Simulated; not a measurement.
# Sr2OsZnO6, PBE +U: a self-consistent calculation at fixed positions

Program: an electronic-structure code (development build), plane waves with its own PAW datasets. The cell is a known structure type with other elements put in, then strained and with its atoms displaced. It was generated, and needn't be a real material.

## Input

Lengths are in Å, energies in eV and positions fractional. Keys for the starting density, mixing and convergence are left out.

```yaml
crystal:
  lattice:
    - [-0.041773, 5.647785, -0.004694]
    - [5.641453, -0.040285, 0.068037]
    - [2.752146, 2.805525, -3.989684]
  atoms:
    - { symbol: Sr, position: [0.237375, 0.787896, 0.494627] }
    - { symbol: Sr, position: [0.785004, 0.272789, 0.490293] }
    - { symbol: Os, position: [0.039227, 0.035366, 0.945118] }
    - { symbol: Zn, position: [0.481172, 0.487968, 0.008614] }
    - { symbol: O, position: [0.270466, 0.235058, 0.501501] }
    - { symbol: O, position: [0.78003, 0.813127, 0.455133] }
    - { symbol: O, position: [0.223201, 0.255091, 0.026881] }
    - { symbol: O, position: [0.749438, 0.734689, 0.009605] }
    - { symbol: O, position: [0.253616, 0.766335, 0.025156] }
    - { symbol: O, position: [0.741009, 0.251286, 0.977112] }
kpoints:
  mp_grid: { grid: [4, 4, 5], shift: [0.0, 0.5, 0.0] }
magnetization:
  spin_polarized: true
scf:
  occupations: { method: fermi_dirac }
hamiltonian:
  pseudopotentials: { kind: paw }
  xc: pbe
  hubbard:
    projectors: all-electron-ortho-atomic
    sites: [{ species: Os, l: d, u_eff: 0.7 }, { species: O, l: p, u_eff: 0.0 }]
    v: [{ species: [Os, O], l: [d, p], v: 0.7, r_cut: 2.143 }]
basis:
  ecutwfc: 420
```

## Result

- Free energy: -25199.6353 eV per cell, -2519.9635 eV per atom (its zero depends on the PAW datasets)
- Energy extrapolated to zero smearing: -25199.5861 eV per cell
- Valence electrons: 84
- k-points at the start of the run: 40
- Spin: collinear
- Total spin moment of the cell: about 2.0 μB

Electrons near each atom are the smooth valence density's integral over a sphere (radii in Å: Sr 1.40, Os 1.40, Zn 1.40, O 0.95). The spheres may overlap, only waves up to 11 Å⁻¹ are summed, and the values aren't ionic charges. The spin moments are the program's own, from other spheres that don't overlap.

| Atom | Electrons | Spin moment, μB |
|---|---|---|
| Sr 1 | 8.03 | 0.01 |
| Sr 2 | 8.05 | 0.01 |
| Os 3 | 15.47 | 0.72 |
| Zn 4 | 11.98 | 0.01 |
| O 5 | 5.82 | 0.12 |
| O 6 | 5.62 | 0.02 |
| O 7 | 5.74 | 0.10 |
| O 8 | 5.62 | 0.08 |
| O 9 | 5.68 | 0.12 |
| O 10 | 5.66 | 0.08 |

Long-wave Fourier components of the smooth valence density, as its integral over the cell times exp(-iG·r), in electrons:

| h k l | d, Å | Re | Im |
|---|---|---|---|
| 0 1 0 | 4.670 | 4.90 | -3.84 |
| 1 0 1 | 4.624 | -0.36 | 0.46 |
| 1 0 0 | 4.619 | 4.58 | -4.02 |
| 0 1 1 | 4.566 | 0.86 | 1.23 |
| 0 0 1 | 4.021 | 18.1 | 0.01 |
| 1 -1 0 | 4.020 | 18.6 | -1.58 |
| 1 1 1 | 3.962 | 18.2 | 0.30 |
| 1 -1 1 | 2.868 | 16.6 | 1.87 |
| 1 1 0 | 2.845 | 15.8 | -3.26 |
| 2 0 1 | 2.824 | 15.9 | -2.78 |
| 0 2 1 | 2.820 | 15.5 | -2.77 |
| 1 -1 -1 | 2.818 | 15.4 | 0.36 |
| 1 1 2 | 2.800 | 15.2 | 2.00 |
| 0 1 -1 | 2.444 | -5.43 | -3.91 |

This state isn't known to be the ground state.
